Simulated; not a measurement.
# F6MnNi, PBEsol +U: a self-consistent calculation at fixed positions

Program: an electronic-structure code (development build), plane waves with its own PAW datasets. The cell is a known structure type with other elements put in, at an estimated volume. It was generated, and needn't be a real material.

## Input

Lengths are in Å, energies in eV and positions fractional. Keys for the starting density, mixing and convergence are left out.

```yaml
crystal:
  lattice:
    - [0.0, 4.020826, 4.020826]
    - [4.020826, 0.0, 4.020826]
    - [4.020826, 4.020826, 0.0]
  atoms:
    - { symbol: F, position: [0.24575, 0.75425, 0.24575] }
    - { symbol: F, position: [0.24575, 0.75425, 0.75425] }
    - { symbol: F, position: [0.75425, 0.24575, 0.75425] }
    - { symbol: F, position: [0.75425, 0.24575, 0.24575] }
    - { symbol: F, position: [0.24575, 0.24575, 0.75425] }
    - { symbol: F, position: [0.75425, 0.75425, 0.24575] }
    - { symbol: Mn, position: [0.0, 0.0, 0.0], spin: 4.5 }
    - { symbol: Ni, position: [0.5, 0.5, 0.5], spin: 2.0 }
kpoints:
  mp_grid: { grid: [4, 4, 4], shift: [0.0, 0.0, 0.0] }
magnetization:
  spin_polarized: true
scf:
  occupations: { method: fermi_dirac, width: 0.015 }
hamiltonian:
  pseudopotentials: { kind: paw }
  xc: pbesol
  hubbard:
    projectors: all-electron-ortho-atomic
    sites:
      - { species: Mn, l: d, u_eff: 1.65 }
      - { species: Ni, l: d, u_eff: 3.56 }
    double_counting: amf
basis:
  ecutwfc: 420
```

## Result

- Free energy: -14476.3824 eV per cell, -1809.5478 eV per atom (its zero depends on the PAW datasets)
- Energy extrapolated to zero smearing: -14476.3824 eV per cell
- Valence electrons: 75
- k-points at the start of the run: 8
- Spin: collinear
- Total spin moment of the cell: about 5.0 μB

Electrons near each atom are the smooth valence density's integral over a sphere (radii in Å: F 0.96, Mn 1.40, Ni 1.38). The spheres may overlap, only waves up to 11 Å⁻¹ are summed, and the values aren't ionic charges. The spin moments are the program's own, from other spheres that don't overlap.

| Atom | Electrons | Spin moment, μB |
|---|---|---|
| F 1 | 6.64 | 0.05 |
| F 2 | 6.64 | 0.05 |
| F 3 | 6.64 | 0.05 |
| F 4 | 6.64 | 0.05 |
| F 5 | 6.64 | 0.05 |
| F 6 | 6.64 | 0.05 |
| Mn 7 | 14.56 | 2.63 |
| Ni 8 | 17.18 | 1.66 |

Long-wave Fourier components of the smooth valence density, as the integral over the cell of the density times exp(-iG·r), in electrons:

| h k l | d, Å | Re | Im |
|---|---|---|---|
| 0 0 1 | 4.643 | -2.20 | 0.00 |
| 0 1 0 | 4.643 | -2.20 | 0.00 |
| 1 0 0 | 4.643 | -2.20 | 0.00 |
| 1 1 1 | 4.643 | -2.20 | 0.00 |
| 0 1 1 | 4.021 | 38.5 | 0.00 |
| 1 0 1 | 4.021 | 38.5 | 0.00 |
| 1 1 0 | 4.021 | 38.5 | 0.00 |
| 0 1 -1 | 2.843 | 12.1 | 0.00 |
| 1 0 -1 | 2.843 | 12.1 | 0.00 |
| 1 1 2 | 2.843 | 12.1 | 0.00 |
| 1 2 1 | 2.843 | 12.1 | 0.00 |
| 1 -1 0 | 2.843 | 12.1 | 0.00 |
| 2 1 1 | 2.843 | 12.1 | 0.00 |
| 0 1 2 | 2.425 | -3.43 | 0.00 |

This state isn't known to be the ground state.
